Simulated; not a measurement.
# Co5Th, PBE +U with spin-orbit coupling: a self-consistent calculation at fixed positions

Program: an electronic-structure code (development build), plane waves with its own PAW datasets. The cell is strained, with displaced atoms. It was generated, and needn't be a real material.

## Input

Lengths are in Å, energies in eV and positions fractional. Keys for the starting density, mixing and convergence are left out.

```yaml
crystal:
  lattice:
    - [2.518579, 4.376569, 0.006658]
    - [-2.523572, 4.379452, 0.00843]
    - [-0.001419, 0.006973, 4.046469]
  atoms:
    - { symbol: Co, position: [0.503958, 0.480246, 0.460204], spin: 3, spin_axis: [0.63628, 0.60836, 0.4744] }
    - { symbol: Co, position: [0.502179, 0.982473, 0.513541], spin: 3, spin_axis: [0.63628, 0.60836, 0.4744] }
    - { symbol: Co, position: [0.967001, 0.54218, 0.47142], spin: 3, spin_axis: [0.63628, 0.60836, 0.4744] }
    - { symbol: Co, position: [0.310709, 0.324475, 0.92392], spin: 3, spin_axis: [0.63628, 0.60836, 0.4744] }
    - { symbol: Co, position: [0.655302, 0.70383, 0.024196], spin: 3, spin_axis: [0.63628, 0.60836, 0.4744] }
    - { symbol: Th, position: [0.960619, 0.023549, 0.000171] }
kpoints:
  mp_grid: { grid: [4, 4, 5], shift: [0.0, 0.0, 0.5] }
magnetization:
  noncollinear: true
  spin_orbit: true
scf:
  occupations: { method: fermi_dirac, width: 0.0202 }
hamiltonian:
  pseudopotentials: { kind: paw_fr }
  xc: pbe
  hubbard:
    projectors: all-electron-ortho-atomic
    sites: [{ species: Co, l: d, u_eff: 4.02 }]
basis:
  ecutwfc: 420
```

## Result

- Free energy: -38926.9963 eV per cell, -6487.8327 eV per atom (its zero depends on the PAW datasets)
- Energy extrapolated to zero smearing: -38926.9946 eV per cell
- Valence electrons: 97
- k-points at the start of the run: 80
- Spin: spinor wavefunctions
- Total spin moment of the cell: about (1.7, -5.6, 4.9) μB

Electrons near each atom are the smooth valence density's integral over a sphere (radii in Å: Co 1.39, Th 1.40). The spheres may overlap, only waves up to 11 Å⁻¹ are summed, and the values aren't ionic charges. The spin moments are the program's own, under a smooth weight round each atom that overlaps its neighbours', so an atom can show some of a neighbour's spin and they needn't add up to the total.

| Atom | Electrons | Spin moment (x, y, z), μB |
|---|---|---|
| Co 1 | 16.73 | 0.36, -1.28, 1.10 |
| Co 2 | 16.97 | 0.40, -1.18, 1.05 |
| Co 3 | 16.89 | 0.31, -1.30, 1.12 |
| Co 4 | 16.88 | 0.40, -1.16, 1.03 |
| Co 5 | 16.97 | 0.36, -1.15, 1.02 |
| Th 6 | 8.61 | -0.06, 0.19, -0.17 |

Eigenvalues of the Hubbard occupation matrices (spin and orbital together):

- Co 1 3d: 0.09 0.12 0.86 0.91 0.93 0.95 0.96 0.96 0.97 0.98
- Co 2 3d: 0.22 0.30 0.79 0.85 0.89 0.94 0.95 0.96 0.97 0.97
- Co 3 3d: 0.11 0.18 0.85 0.87 0.91 0.95 0.96 0.96 0.97 0.97
- Co 4 3d: 0.15 0.22 0.87 0.89 0.90 0.94 0.95 0.95 0.96 0.97
- Co 5 3d: 0.15 0.28 0.85 0.88 0.89 0.94 0.94 0.95 0.96 0.97

Long-wave Fourier components of the smooth valence density, as its integral over the cell times exp(-iG·r), in electrons:

| h k l | d, Å | Re | Im |
|---|---|---|---|
| 1 1 0 | 4.378 | -26.8 | 1.24 |
| 0 1 0 | 4.372 | -18.1 | 3.58 |
| 1 0 0 | 4.367 | -22.0 | 3.81 |
| 0 0 1 | 4.046 | -9.06 | -0.46 |
| 1 1 1 | 2.977 | -4.15 | -6.11 |
| 0 1 1 | 2.973 | 13.8 | 2.55 |
| 1 0 1 | 2.970 | 12.6 | -3.42 |
| 1 0 -1 | 2.967 | -2.40 | -0.91 |
| 1 1 -1 | 2.966 | 6.47 | 2.96 |
| 0 1 -1 | 2.966 | -0.44 | -5.97 |
| 1 2 0 | 2.527 | 12.6 | -10.1 |
| 2 1 0 | 2.525 | 13.1 | 1.99 |
| 1 -1 0 | 2.521 | 14.3 | -0.11 |
| 2 2 0 | 2.189 | 28.5 | 2.99 |

This state isn't known to be the ground state.
